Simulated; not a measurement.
# H4O4Pb4Br4P, a composed functional: a self-consistent calculation at fixed positions

Program: an electronic-structure code (development build), plane waves with its own PAW datasets. The cell is a crystal's, with a point defect. It was generated, and needn't be a real material.

## Input

Lengths are in Å, energies in eV and positions fractional. Keys for the starting density, mixing and convergence are left out.

```yaml
crystal:
  lattice:
    - [7.356022, 0.212574, -0.038625]
    - [0.117584, 4.01651, -0.082008]
    - [-0.052372, -0.201027, 9.875524]
  atoms:
    - { symbol: H, position: [0.294889, 0.239859, 0.390715] }
    - { symbol: H, position: [0.202288, 0.737298, 0.89003] }
    - { symbol: H, position: [0.790218, 0.258837, 0.113952] }
    - { symbol: H, position: [0.696755, 0.771994, 0.61522] }
    - { symbol: O, position: [0.384539, 0.240613, 0.462438] }
    - { symbol: O, position: [0.129179, 0.756653, 0.957831] }
    - { symbol: O, position: [0.888122, 0.250139, 0.030968] }
    - { symbol: O, position: [0.614021, 0.760215, 0.535427] }
    - { symbol: Pb, position: [0.199329, 0.250809, 0.084678] }
    - { symbol: Pb, position: [0.304307, 0.749731, 0.578156] }
    - { symbol: Pb, position: [0.69954, 0.26287, 0.419593] }
    - { symbol: Pb, position: [0.794498, 0.738466, 0.913864] }
    - { symbol: Br, position: [0.053178, 0.753099, 0.322778] }
    - { symbol: Br, position: [0.448514, 0.255094, 0.815483] }
    - { symbol: Br, position: [0.556242, 0.739347, 0.181974] }
    - { symbol: Br, position: [0.948914, 0.258207, 0.670971] }
    - { symbol: P, position: [0.423398, 0.188647, 0.265625] }
kpoints:
  mp_grid: { grid: [3, 5, 2], shift: [0.5, 0.0, 0.5] }
magnetization:
  spin_polarized: false
scf:
  occupations: { method: fermi_dirac, width: 0.0292 }
  lower_state_search: "off"
hamiltonian:
  pseudopotentials: { kind: paw }
  xc: { exchange: pbe, correlation: pbe }
basis:
  ecutwfc: 420
```

## Result

- Free energy: -61845.2296 eV per cell, -3637.9547 eV per atom (its zero depends on the PAW datasets)
- Energy extrapolated to zero smearing: -61845.2218 eV per cell
- Valence electrons: 117
- k-points at the start of the run: 15
- Spin: not polarised

Electrons near each atom are the smooth valence density's integral over a sphere (radii in Å: H 0.66, O 0.95, Pb 1.40, Br 1.40, P 1.39). The spheres may overlap, only waves up to 11 Å⁻¹ are summed, and the values aren't ionic charges.

| Atom | Electrons |
|---|---|
| H 1 | 1.17 |
| H 2 | 1.38 |
| H 3 | 0.79 |
| H 4 | 0.99 |
| O 5 | 5.91 |
| O 6 | 5.93 |
| O 7 | 5.71 |
| O 8 | 5.83 |
| Pb 9 | 12.04 |
| Pb 10 | 11.90 |
| Pb 11 | 12.04 |
| Pb 12 | 11.84 |
| Br 13 | 6.07 |
| Br 14 | 6.07 |
| Br 15 | 6.32 |
| Br 16 | 6.07 |
| P 17 | 5.33 |

Long-wave Fourier components of the smooth valence density, as its integral over the cell times exp(-iG·r), in electrons:

| h k l | d, Å | Re | Im |
|---|---|---|---|
| 0 0 1 | 9.869 | -1.61 | -4.23 |
| 1 0 0 | 7.346 | -4.54 | -2.17 |
| 1 0 -1 | 5.918 | 22.6 | -3.27 |
| 1 0 1 | 5.868 | 17.9 | 2.86 |
| 0 0 2 | 4.934 | 25.6 | 1.52 |
| 1 0 -2 | 4.113 | 20.5 | 1.57 |
| 1 0 2 | 4.080 | -15.6 | 0.38 |
| 0 1 0 | 4.009 | -0.08 | -2.91 |
| 0 1 -1 | 3.768 | 11.5 | 1.21 |
| 2 0 0 | 3.673 | -15.4 | 1.31 |
| 0 1 1 | 3.663 | -12.8 | -0.80 |
| 1 1 0 | 3.608 | -1.87 | -0.60 |
| 2 0 -1 | 3.452 | 9.26 | 0.11 |
| 1 -1 0 | 3.437 | -0.04 | -2.94 |

This state isn't known to be the ground state.
